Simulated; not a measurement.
# S, r2SCAN: a self-consistent calculation at fixed positions

Program: an electronic-structure code (development build), plane waves with its own PAW datasets. The system is an isolated atom, molecule or cluster in a periodic box.

## Input

Lengths are in Å, energies in eV and positions fractional. Keys for the starting density, mixing and convergence are left out.

```yaml
crystal:
  lattice:
    - [11.768911, 0.0, 0.0]
    - [0.0, 11.205042, 0.0]
    - [0.0, 0.0, 11.140063]
  atoms:
    - { symbol: S, position: [0.237148, 0.345977, 0.763613] }
kpoints:
  mp_grid: { grid: [1, 1, 1], shift: [0.0, 0.0, 0.0] }
magnetization:
  spin_polarized: false
scf:
  occupations: { method: fermi_dirac }
  lower_state_search: "off"
hamiltonian:
  pseudopotentials: { kind: paw }
  xc: r2scan
basis:
  ecutwfc: 500
```

## Result

- Free energy: -901.7075 eV per cell, -901.7075 eV per atom (its zero depends on the PAW datasets)
- Energy extrapolated to zero smearing: -901.5166 eV per cell
- Valence electrons: 6
- k-points at the start of the run: 1
- Spin: not polarised

Electrons near each atom are the smooth valence density's integral over a sphere (radii in Å: S 1.32). The spheres may overlap, only waves up to 11 Å⁻¹ are summed, and the values aren't ionic charges.

| Atom | Electrons |
|---|---|
| S 1 | 4.69 |

Long-wave Fourier components of the smooth valence density, as its integral over the cell times exp(-iG·r), in electrons:

| h k l | d, Å | Re | Im |
|---|---|---|---|
| 1 0 0 | 11.769 | 0.46 | -5.63 |
| 0 1 0 | 11.205 | -3.18 | -4.63 |
| 0 0 1 | 11.140 | 0.48 | 5.59 |
| 1 1 0 | 8.115 | -4.59 | 2.64 |
| 1 -1 0 | 8.115 | 4.10 | 3.34 |
| 1 0 1 | 8.090 | 5.29 | -0.03 |
| 1 0 -1 | 8.090 | -5.21 | -0.88 |
| 0 1 1 | 7.900 | 4.06 | -3.34 |
| 0 1 -1 | 7.900 | -4.57 | 2.60 |
| 1 1 1 | 6.559 | -2.83 | -4.07 |
| 1 1 -1 | 6.559 | 2.10 | 4.49 |
| 1 -1 1 | 6.559 | -2.79 | 4.09 |
| 1 -1 -1 | 6.559 | 3.45 | -3.56 |
| 2 0 0 | 5.885 | -4.67 | -0.76 |

This state isn't known to be the ground state.
